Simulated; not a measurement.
# PtSnHfCaMgC2O6, a composed functional: a self-consistent calculation at fixed positions

Program: an electronic-structure code (development build), plane waves with its own PAW datasets. The cell is a stack of two films. It was generated, and needn't be a real material.

## Input

Lengths are in Å, energies in eV and positions fractional. Keys for the starting density, mixing and convergence are left out.

```yaml
crystal:
  lattice:
    - [4.687489, 0.010733, 0.005475]
    - [-2.354607, -4.794991, -0.022214]
    - [0.010263, 0.03607, 8.922294]
  atoms:
    - { symbol: Pt, position: [0.241397, 0.118766, 0.255864] }
    - { symbol: Sn, position: [0.863612, 0.434358, 0.082487] }
    - { symbol: Hf, position: [0.561551, 0.771408, 0.169373] }
    - { symbol: Ca, position: [0.546588, 0.579983, 0.589235] }
    - { symbol: Mg, position: [0.235932, 0.990797, 0.882942] }
    - { symbol: C, position: [0.865439, 0.264946, 0.723203] }
    - { symbol: C, position: [0.205369, 0.916342, 0.441693] }
    - { symbol: O, position: [0.02536, 0.353401, 0.561609] }
    - { symbol: O, position: [0.017341, 0.220258, 0.867643] }
    - { symbol: O, position: [0.620382, 0.25668, 0.734783] }
    - { symbol: O, position: [0.057641, 0.857074, 0.607034] }
    - { symbol: O, position: [0.440988, 0.738674, 0.877523] }
    - { symbol: O, position: [0.46705, 0.93923, 0.424064] }
kpoints:
  mp_grid: { grid: [4, 4, 2], shift: [0.5, 0.5, 0.5] }
magnetization:
  spin_polarized: false
scf:
  occupations: { method: cold, width: 0.0706 }
  lower_state_search: "off"
hamiltonian:
  pseudopotentials: { kind: paw }
  xc:
    exchange: { pbe: { weight: 1.0, kappa: 0.63, mu: 0.1656 } }
    correlation: pbesol
basis:
  ecutwfc: 420
```

## Result

- Free energy: -41686.5053 eV per cell, -3206.6543 eV per atom (its zero depends on the PAW datasets)
- Energy extrapolated to zero smearing: -41686.5056 eV per cell
- Valence electrons: 122
- k-points at the start of the run: 16
- Spin: not polarised

Electrons near each atom are the smooth valence density's integral over a sphere (radii in Å: Pt 1.40, Sn 1.40, Hf 1.40, Ca 1.40, Mg 1.40, C 1.06, O 0.95). The spheres may overlap, only waves up to 11 Å⁻¹ are summed, and the values aren't ionic charges.

| Atom | Electrons |
|---|---|
| Pt 1 | 17.04 |
| Sn 2 | 12.18 |
| Hf 3 | 23.65 |
| Ca 4 | 8.56 |
| Mg 5 | 9.37 |
| C 6 | 5.21 |
| C 7 | 4.95 |
| O 8 | 5.58 |
| O 9 | 5.67 |
| O 10 | 6.19 |
| O 11 | 5.59 |
| O 12 | 5.47 |
| O 13 | 6.05 |

Long-wave Fourier components of the smooth valence density, as its integral over the cell times exp(-iG·r), in electrons:

| h k l | d, Å | Re | Im |
|---|---|---|---|
| 0 0 1 | 8.922 | 10.2 | -13.9 |
| 0 1 0 | 4.790 | 13.1 | 6.44 |
| 0 0 2 | 4.461 | -13.8 | -18.5 |
| 0 1 -1 | 4.234 | -14.3 | 11.2 |
| 1 -1 0 | 4.218 | 0.76 | 5.01 |
| 0 1 1 | 4.206 | 10.9 | -4.84 |
| 1 0 0 | 4.203 | -13.3 | -7.60 |
| 1 -1 1 | 3.822 | 1.60 | -1.25 |
| 1 -1 -1 | 3.805 | -10.4 | 15.5 |
| 1 0 -1 | 3.804 | -0.22 | -8.17 |
| 1 0 1 | 3.800 | -4.56 | 20.2 |
| 0 1 -2 | 3.278 | -24.8 | -17.1 |
| 0 1 2 | 3.251 | -0.41 | 27.2 |
| 1 -1 2 | 3.074 | -0.98 | -4.67 |

This state isn't known to be the ground state.
